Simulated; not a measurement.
# CoSr11S12, PBE +U: a self-consistent calculation at fixed positions

Program: an electronic-structure code (development build), plane waves with its own PAW datasets. The cell is a crystal's, with a point defect. It was generated, and needn't be a real material.

## Input

Lengths are in Å, energies in eV and positions fractional. Keys for the starting density, mixing and convergence are left out.

```yaml
crystal:
  lattice:
    - [0.0, 5.99918768, 5.99918768]
    - [5.99918768, 0.0, 5.99918768]
    - [8.99878151, 8.99878151, 0.0]
  atoms:
    - { symbol: Co, position: [0.0, 0.0, 0.0], spin: 5.0 }
    - { symbol: Sr, position: [0.0, 0.0, 0.333333333] }
    - { symbol: Sr, position: [0.0, 0.0, 0.666666667] }
    - { symbol: Sr, position: [0.0, 0.5, 0.0] }
    - { symbol: Sr, position: [0.0, 0.5, 0.333333333] }
    - { symbol: Sr, position: [0.0, 0.5, 0.666666667] }
    - { symbol: Sr, position: [0.5, 0.0, 0.0] }
    - { symbol: Sr, position: [0.5, 0.0, 0.333333333] }
    - { symbol: Sr, position: [0.5, 0.0, 0.666666667] }
    - { symbol: Sr, position: [0.5, 0.5, 0.0] }
    - { symbol: Sr, position: [0.5, 0.5, 0.333333333] }
    - { symbol: Sr, position: [0.5, 0.5, 0.666666667] }
    - { symbol: S, position: [0.25, 0.25, 0.166666667] }
    - { symbol: S, position: [0.25, 0.25, 0.5] }
    - { symbol: S, position: [0.259928965, 0.259928965, 0.826714023] }
    - { symbol: S, position: [0.259928965, 0.740071035, 0.173285977] }
    - { symbol: S, position: [0.25, 0.75, 0.5] }
    - { symbol: S, position: [0.259928965, 0.740071035, 0.826714023] }
    - { symbol: S, position: [0.740071035, 0.259928965, 0.173285977] }
    - { symbol: S, position: [0.75, 0.25, 0.5] }
    - { symbol: S, position: [0.740071035, 0.259928965, 0.826714023] }
    - { symbol: S, position: [0.740071035, 0.740071035, 0.173285977] }
    - { symbol: S, position: [0.75, 0.75, 0.5] }
    - { symbol: S, position: [0.75, 0.75, 0.833333333] }
kpoints:
  mp_grid: { grid: [3, 3, 2], shift: [0.0, 0.0, 0.5] }
magnetization:
  spin_polarized: true
scf:
  occupations: { method: fermi_dirac, width: 0.038 }
hamiltonian:
  pseudopotentials: { kind: paw }
  xc: pbe
  hubbard:
    projectors: all-electron-ortho-atomic
    sites: [{ species: Co, l: d, u_eff: 2.13 }]
basis:
  ecutwfc: 420
total_charge: 2
```

## Result

- Free energy: -54992.7579 eV per cell, -2291.3649 eV per atom (its zero depends on the PAW datasets)
- Energy extrapolated to zero smearing: -54992.7226 eV per cell
- Valence electrons: 197
- k-points at the start of the run: 6
- Spin: collinear
- Total spin moment of the cell: about 2.6 μB

Electrons near each atom are the smooth valence density's integral over a sphere (radii in Å: Co 1.39, Sr 1.40, S 1.32). The spheres may overlap, only waves up to 11 Å⁻¹ are summed, and the values aren't ionic charges. The spin moments are the program's own, from other spheres that don't overlap.

| Atom | Electrons | Spin moment, μB |
|---|---|---|
| Co 1 | 15.41 | 2.69 |
| Sr 2 | 8.02 | 0.00 |
| Sr 3 | 8.02 | 0.00 |
| Sr 4 | 8.02 | 0.00 |
| Sr 5 | 8.02 | 0.00 |
| Sr 6 | 8.02 | 0.00 |
| Sr 7 | 8.02 | 0.00 |
| Sr 8 | 8.02 | 0.00 |
| Sr 9 | 8.02 | 0.00 |
| Sr 10 | 8.03 | 0.00 |
| Sr 11 | 8.07 | 0.00 |
| Sr 12 | 8.07 | 0.00 |
| S 13 | 5.31 | -0.01 |
| S 14 | 5.31 | -0.02 |
| S 15 | 5.27 | 0.01 |
| S 16 | 5.26 | 0.01 |
| S 17 | 5.30 | -0.04 |
| S 18 | 5.26 | 0.01 |
| S 19 | 5.26 | 0.01 |
| S 20 | 5.30 | -0.04 |
| S 21 | 5.26 | 0.01 |
| S 22 | 5.27 | 0.01 |
| S 23 | 5.31 | -0.02 |
| S 24 | 5.31 | -0.01 |

Eigenvalues of the Hubbard occupation matrices (spin up; spin down):

- Co 1 3d: 1.00 1.00 1.00 1.00 1.00; 0.03 0.16 0.16 1.00 1.00

Long-wave Fourier components of the smooth valence density, as its integral over the cell times exp(-iG·r), in electrons:

| h k l | d, Å | Re | Im |
|---|---|---|---|
| 0 0 1 | 10.391 | 5.97 | 0.00 |
| 1 1 1 | 7.348 | 5.85 | 0.00 |
| 0 1 0 | 6.927 | 5.45 | 0.00 |
| 1 0 0 | 6.927 | 5.45 | 0.00 |
| 1 0 1 | 6.927 | 6.70 | 0.00 |
| 0 1 1 | 6.927 | 6.70 | 0.00 |
| 1 1 0 | 5.999 | 7.58 | 0.00 |
| 1 1 2 | 5.999 | 5.75 | 0.00 |
| 0 0 2 | 5.195 | 5.66 | 0.00 |
| 0 1 -1 | 5.040 | 6.70 | 0.00 |
| 1 0 -1 | 5.040 | 6.70 | 0.00 |
| 1 0 2 | 5.040 | 8.18 | 0.00 |
| 0 1 2 | 5.040 | 8.18 | 0.00 |
| 1 -1 0 | 4.242 | 7.89 | 0.00 |

This state isn't known to be the ground state.
